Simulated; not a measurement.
# SnOYb3, r2SCAN: a self-consistent calculation at fixed positions

Program: an electronic-structure code (development build), plane waves with its own PAW datasets. The cell is strained, with displaced atoms. It was generated, and needn't be a real material.

## Input

Lengths are in Å, energies in eV and positions fractional. Keys for the starting density, mixing and convergence are left out.

```yaml
crystal:
  lattice:
    - [4.702683, -0.058569, -0.035299]
    - [-0.058569, 5.071216, 0.110784]
    - [-0.035299, 0.110784, 4.958769]
  atoms:
    - { symbol: Sn, position: [0.017693, 0.981008, 0.012402] }
    - { symbol: O, position: [0.465861, 0.519614, 0.479308] }
    - { symbol: Yb, position: [0.988178, 0.500635, 0.554603] }
    - { symbol: Yb, position: [0.450426, 0.005963, 0.44945] }
    - { symbol: Yb, position: [0.528139, 0.544554, 0.97699] }
kpoints:
  mp_grid: { grid: [4, 4, 4], shift: [0.5, 0.5, 0.5] }
magnetization:
  spin_polarized: false
scf:
  occupations: { method: fermi_dirac }
  lower_state_search: standard
hamiltonian:
  pseudopotentials: { kind: paw }
  xc: r2scan
basis:
  ecutwfc: 500
```

## Result

- Free energy: -48030.1651 eV per cell, -9606.0330 eV per atom (its zero depends on the PAW datasets)
- Energy extrapolated to zero smearing: -48030.1185 eV per cell
- Valence electrons: 92
- k-points at the start of the run: 32
- Spin: not polarised

Electrons near each atom are the smooth valence density's integral over a sphere (radii in Å: Sn 1.40, O 0.95, Yb 1.40). The spheres may overlap, only waves up to 11 Å⁻¹ are summed, and the values aren't ionic charges.

| Atom | Electrons |
|---|---|
| Sn 1 | 12.35 |
| O 2 | 5.67 |
| Yb 3 | 22.14 |
| Yb 4 | 22.08 |
| Yb 5 | 22.09 |

Long-wave Fourier components of the smooth valence density, as its integral over the cell times exp(-iG·r), in electrons:

| h k l | d, Å | Re | Im |
|---|---|---|---|
| 0 1 0 | 5.066 | -13.8 | 7.05 |
| 0 0 1 | 4.955 | -12.4 | 1.86 |
| 1 0 0 | 4.701 | -13.0 | -3.52 |
| 0 1 1 | 3.623 | -3.86 | -8.35 |
| 1 -1 0 | 3.487 | -3.17 | -6.14 |
| 0 1 -1 | 3.467 | -2.34 | 20.0 |
| 1 0 -1 | 3.434 | -1.27 | -1.58 |
| 1 1 0 | 3.406 | -4.86 | -13.3 |
| 1 0 1 | 3.387 | -6.93 | 15.5 |
| 1 -1 -1 | 2.908 | 50.6 | 4.33 |
| 1 1 1 | 2.833 | 47.0 | -1.82 |
| 1 -1 1 | 2.799 | 46.3 | 5.23 |
| 1 1 -1 | 2.782 | 46.3 | -2.45 |
| 0 2 0 | 2.533 | 52.7 | -8.43 |

This state isn't known to be the ground state.
